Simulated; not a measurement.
# Cu2S2Fe2O2, a composed functional: a self-consistent calculation at fixed positions

Program: an electronic-structure code (development build), plane waves with its own PAW datasets. The cell matches entry 7129253 of the Crystallography Open Database, at 1.024 times its volume per atom.

## Input

Lengths are in Å, energies in eV and positions fractional. Keys for the starting density, mixing and convergence are left out.

```yaml
crystal:
  lattice:
    - [3.851805, 0.0, 0.0]
    - [0.0, 3.851805, 0.0]
    - [0.0, 0.0, 8.712643]
  atoms:
    - { symbol: Cu, position: [0.75, 0.25, 0.5] }
    - { symbol: Cu, position: [0.25, 0.75, 0.5] }
    - { symbol: S, position: [0.25, 0.25, 0.3442] }
    - { symbol: S, position: [0.75, 0.75, 0.6558] }
    - { symbol: Fe, position: [0.25, 0.75, 0.0] }
    - { symbol: Fe, position: [0.75, 0.25, 0.0] }
    - { symbol: O, position: [0.25, 0.25, 0.9256] }
    - { symbol: O, position: [0.75, 0.75, 0.0744] }
kpoints:
  mp_grid: { grid: [5, 5, 2], shift: [0.0, 0.0, 0.5] }
magnetization:
  spin_polarized: false
scf:
  occupations: { method: fermi_dirac, width: 0.079 }
  lower_state_search: "off"
hamiltonian:
  pseudopotentials: { kind: paw }
  xc:
    exchange: { pbe: { weight: 1.0, kappa: 1.189, mu: 0.244 } }
    correlation: { pbe: { weight: 1.0, beta: 0.0334 } }
basis:
  ecutwfc: 420
```

## Result

- Free energy: -25271.4653 eV per cell, -3158.9332 eV per atom (its zero depends on the PAW datasets)
- Energy extrapolated to zero smearing: -25271.3147 eV per cell
- Valence electrons: 94
- k-points at the start of the run: 6
- Spin: not polarised

Electrons near each atom are the smooth valence density's integral over a sphere (radii in Å: Cu 1.40, S 1.32, Fe 1.40, O 0.95). The spheres may overlap, only waves up to 11 Å⁻¹ are summed, and the values aren't ionic charges.

| Atom | Electrons |
|---|---|
| Cu 1 | 18.67 |
| Cu 2 | 18.67 |
| S 3 | 5.32 |
| S 4 | 5.32 |
| Fe 5 | 15.66 |
| Fe 6 | 15.66 |
| O 7 | 5.60 |
| O 8 | 5.60 |

Long-wave Fourier components of the smooth valence density, as its integral over the cell times exp(-iG·r), in electrons:

| h k l | d, Å | Re | Im |
|---|---|---|---|
| 0 0 1 | 8.713 | -1.92 | 0.00 |
| 0 0 2 | 4.356 | 62.6 | 0.00 |
| 0 1 1 | 3.523 | -1.07 | 0.00 |
| 0 1 -1 | 3.523 | 1.07 | 0.00 |
| 1 0 1 | 3.523 | -1.07 | 0.00 |
| 1 0 -1 | 3.523 | 1.07 | 0.00 |
| 0 0 3 | 2.904 | -0.17 | 0.00 |
| 0 1 2 | 2.886 | 11.5 | 0.00 |
| 0 1 -2 | 2.886 | -11.5 | 0.00 |
| 1 0 2 | 2.886 | 11.5 | 0.00 |
| 1 0 -2 | 2.886 | -11.5 | 0.00 |
| 1 1 0 | 2.724 | 36.6 | 0.00 |
| 1 -1 0 | 2.724 | -36.6 | 0.00 |
| 1 1 1 | 2.600 | -11.1 | 0.00 |

This state isn't known to be the ground state.
